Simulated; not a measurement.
# Tl3AsS3, PBE: a self-consistent calculation at fixed positions

Program: an electronic-structure code (development build), plane waves with its own PAW datasets. The cell is strained, with displaced atoms. It was generated, and needn't be a real material.

## Input

Lengths are in Å, energies in eV and positions fractional. Keys for the starting density, mixing and convergence are left out.

```yaml
crystal:
  lattice:
    - [5.861738, -0.058121, 0.039105]
    - [-1.658829, 5.833479, -0.037633]
    - [-1.547034, -2.198679, 5.24823]
  atoms:
    - { symbol: Tl, position: [0.987533, 0.972057, 0.619793] }
    - { symbol: Tl, position: [0.637845, 0.035567, 0.996052] }
    - { symbol: Tl, position: [9.6e-05, 0.583911, 0.99974] }
    - { symbol: As, position: [0.459829, 0.46783, 0.45775] }
    - { symbol: S, position: [0.462794, 0.420296, 0.039765] }
    - { symbol: S, position: [0.039979, 0.394155, 0.412068] }
    - { symbol: S, position: [0.401258, 0.03001, 0.39609] }
kpoints:
  mp_grid: { grid: [4, 4, 4], shift: [0.0, 0.0, 0.5] }
magnetization:
  spin_polarized: false
scf:
  occupations: { method: fermi_dirac }
  lower_state_search: "off"
hamiltonian:
  pseudopotentials: { kind: paw }
  xc: pbe
basis:
  ecutwfc: 420
```

## Result

- Free energy: -41896.2535 eV per cell, -5985.1791 eV per atom (its zero depends on the PAW datasets)
- Energy extrapolated to zero smearing: -41896.2523 eV per cell
- Valence electrons: 72
- k-points at the start of the run: 32
- Spin: not polarised

Electrons near each atom are the smooth valence density's integral over a sphere (radii in Å: Tl 1.40, As 1.40, S 1.32). The spheres may overlap, only waves up to 11 Å⁻¹ are summed, and the values aren't ionic charges.

| Atom | Electrons |
|---|---|
| Tl 1 | 11.17 |
| Tl 2 | 11.25 |
| Tl 3 | 11.20 |
| As 4 | 13.87 |
| S 5 | 5.23 |
| S 6 | 5.29 |
| S 7 | 5.19 |

Long-wave Fourier components of the smooth valence density, as its integral over the cell times exp(-iG·r), in electrons:

| h k l | d, Å | Re | Im |
|---|---|---|---|
| 0 1 0 | 5.351 | -4.41 | -3.83 |
| 0 0 1 | 5.248 | -2.40 | -2.40 |
| 1 0 0 | 5.233 | -2.36 | 0.53 |
| 0 1 -1 | 4.806 | 5.78 | -5.32 |
| 1 -1 0 | 4.773 | 4.33 | -0.21 |
| 1 0 -1 | 4.653 | 6.88 | 1.17 |
| 1 -1 1 | 3.560 | -22.9 | 3.77 |
| 1 1 -1 | 3.519 | -17.0 | 4.02 |
| 1 -1 -1 | 3.503 | -23.2 | -4.36 |
| 1 1 0 | 3.178 | 3.28 | 16.0 |
| 0 1 1 | 3.176 | -0.58 | 11.5 |
| 1 0 1 | 3.171 | 0.75 | 17.0 |
| 0 2 -1 | 2.885 | -5.66 | -13.2 |
| 1 -2 0 | 2.873 | -9.03 | 5.33 |

This state isn't known to be the ground state.
